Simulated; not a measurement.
# K2ScF6Sr, a composed functional: a self-consistent calculation at fixed positions

Program: an electronic-structure code (development build), plane waves with its own PAW datasets. The cell is a known structure type with other elements put in, at an estimated volume. It was generated, and needn't be a real material.

## Input

Lengths are in Å, energies in eV and positions fractional. Keys for the starting density, mixing and convergence are left out.

```yaml
crystal:
  lattice:
    - [0.0, 4.341608, 4.341608]
    - [4.341608, 0.0, 4.341608]
    - [4.341608, 4.341608, 0.0]
  atoms:
    - { symbol: K, position: [0.25, 0.25, 0.25] }
    - { symbol: K, position: [0.75, 0.75, 0.75] }
    - { symbol: Sc, position: [0.0, 0.0, 0.0] }
    - { symbol: F, position: [0.7658, 0.2342, 0.2342] }
    - { symbol: F, position: [0.2342, 0.7658, 0.2342] }
    - { symbol: F, position: [0.2342, 0.7658, 0.7658] }
    - { symbol: F, position: [0.7658, 0.2342, 0.7658] }
    - { symbol: F, position: [0.2342, 0.2342, 0.7658] }
    - { symbol: F, position: [0.7658, 0.7658, 0.2342] }
    - { symbol: Sr, position: [0.5, 0.5, 0.5] }
kpoints:
  mp_grid: { grid: [4, 4, 4], shift: [0.0, 0.0, 0.0] }
magnetization:
  spin_polarized: false
scf:
  occupations: { method: fermi_dirac, width: 0.0201 }
  lower_state_search: "off"
hamiltonian:
  pseudopotentials: { kind: paw }
  xc: { exchange: { b88: 0.64, slater: 0.36 }, correlation: lda }
basis:
  ecutwfc: 420
```

## Result

- Free energy: -13634.0357 eV per cell, -1363.4036 eV per atom (its zero depends on the PAW datasets)
- Energy extrapolated to zero smearing: -13634.0287 eV per cell
- Valence electrons: 81
- k-points at the start of the run: 8
- Spin: not polarised

Electrons near each atom are the smooth valence density's integral over a sphere (radii in Å: K 1.40, Sc 1.40, F 0.96, Sr 1.40). The spheres may overlap, only waves up to 11 Å⁻¹ are summed, and the values aren't ionic charges.

| Atom | Electrons |
|---|---|
| K 1 | 7.82 |
| K 2 | 7.82 |
| Sc 3 | 10.27 |
| F 4 | 6.75 |
| F 5 | 6.75 |
| F 6 | 6.75 |
| F 7 | 6.75 |
| F 8 | 6.75 |
| F 9 | 6.75 |
| Sr 10 | 8.28 |

Long-wave Fourier components of the smooth valence density, as its integral over the cell times exp(-iG·r), in electrons:

| h k l | d, Å | Re | Im |
|---|---|---|---|
| 0 0 1 | 5.013 | 5.28 | 0.00 |
| 0 1 0 | 5.013 | 5.28 | 0.00 |
| 1 0 0 | 5.013 | 5.28 | 0.00 |
| 1 1 1 | 5.013 | 5.28 | 0.00 |
| 0 1 1 | 4.342 | 14.5 | 0.00 |
| 1 0 1 | 4.342 | 14.5 | 0.00 |
| 1 1 0 | 4.342 | 14.5 | 0.00 |
| 0 1 -1 | 3.070 | 10.8 | 0.00 |
| 1 0 -1 | 3.070 | 10.8 | 0.00 |
| 1 1 2 | 3.070 | 10.8 | 0.00 |
| 1 2 1 | 3.070 | 10.8 | 0.00 |
| 1 -1 0 | 3.070 | 10.8 | 0.00 |
| 2 1 1 | 3.070 | 10.8 | 0.00 |
| 0 1 2 | 2.618 | 0.72 | 0.00 |

This state isn't known to be the ground state.
